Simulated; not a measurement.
# Er2Te4, r2SCAN: a self-consistent calculation at fixed positions

Program: an electronic-structure code (development build), plane waves with its own PAW datasets. The cell is a known structure type with other elements put in, at an estimated volume. It was generated, and needn't be a real material.

## Input

Lengths are in Å, energies in eV and positions fractional. Keys for the starting density, mixing and convergence are left out.

```yaml
crystal:
  lattice:
    - [0.0, 6.12442601, 0.0]
    - [4.15954379, 0.0, 0.0]
    - [2.0797719, 3.06221251, -6.97888307]
  atoms:
    - { symbol: Er, position: [0.1348, 0.1348, 0.7304], spin: 3.0 }
    - { symbol: Er, position: [0.8652, 0.8652, 0.2696], spin: 3.0 }
    - { symbol: Te, position: [0.751, 0.5, 0.0] }
    - { symbol: Te, position: [0.249, 0.5, 0.0] }
    - { symbol: Te, position: [0.2977, 0.7977, 0.4046] }
    - { symbol: Te, position: [0.7023, 0.2023, 0.5954] }
kpoints:
  mp_grid: { grid: [3, 5, 3], shift: [0.0, 0.5, 0.5] }
magnetization:
  spin_polarized: true
scf:
  occupations: { method: fermi_dirac }
hamiltonian:
  pseudopotentials: { kind: paw }
  xc: r2scan
basis:
  ecutwfc: 500
```

## Result

- Free energy: -52186.1914 eV per cell, -8697.6986 eV per atom (its zero depends on the PAW datasets)
- Energy extrapolated to zero smearing: -52186.1245 eV per cell
- Valence electrons: 108
- k-points at the start of the run: 23 (the crystal's symmetry wasn't imposed)
- Spin: collinear
- Total spin moment of the cell: about 5.7 μB

Electrons near each atom are the smooth valence density's integral over a sphere (radii in Å: Er 1.40, Te 1.40). The spheres may overlap, only waves up to 11 Å⁻¹ are summed, and the values aren't ionic charges. The spin moments are the program's own, from other spheres that don't overlap.

| Atom | Electrons | Spin moment, μB |
|---|---|---|
| Er 1 | 19.76 | 2.89 |
| Er 2 | 19.76 | 2.89 |
| Te 3 | 14.13 | -0.02 |
| Te 4 | 14.13 | -0.02 |
| Te 5 | 14.20 | -0.01 |
| Te 6 | 14.20 | -0.01 |

Long-wave Fourier components of the smooth valence density, as its integral over the cell times exp(-iG·r), in electrons:

| h k l | d, Å | Re | Im |
|---|---|---|---|
| 0 0 1 | 6.979 | -0.12 | 0.00 |
| 1 0 0 | 5.608 | 17.2 | 0.00 |
| 1 0 1 | 5.608 | 17.2 | 0.00 |
| 0 1 1 | 3.986 | 6.00 | 0.00 |
| 0 1 0 | 3.986 | 6.00 | 0.00 |
| 1 0 -1 | 3.705 | -9.10 | 0.00 |
| 1 0 2 | 3.705 | -9.10 | 0.00 |
| 0 0 2 | 3.489 | -1.59 | 0.00 |
| 1 1 1 | 3.441 | 9.85 | 0.00 |
| 1 -1 0 | 3.441 | 9.85 | 0.00 |
| 0 1 2 | 3.101 | -58.5 | 0.00 |
| 0 1 -1 | 3.101 | -58.5 | 0.00 |
| 1 -1 -1 | 3.086 | 12.2 | 0.00 |
| 1 1 0 | 3.086 | 12.2 | 0.00 |

This state isn't known to be the ground state. An open f shell has many self-consistent states, and a run often ends in a higher one.
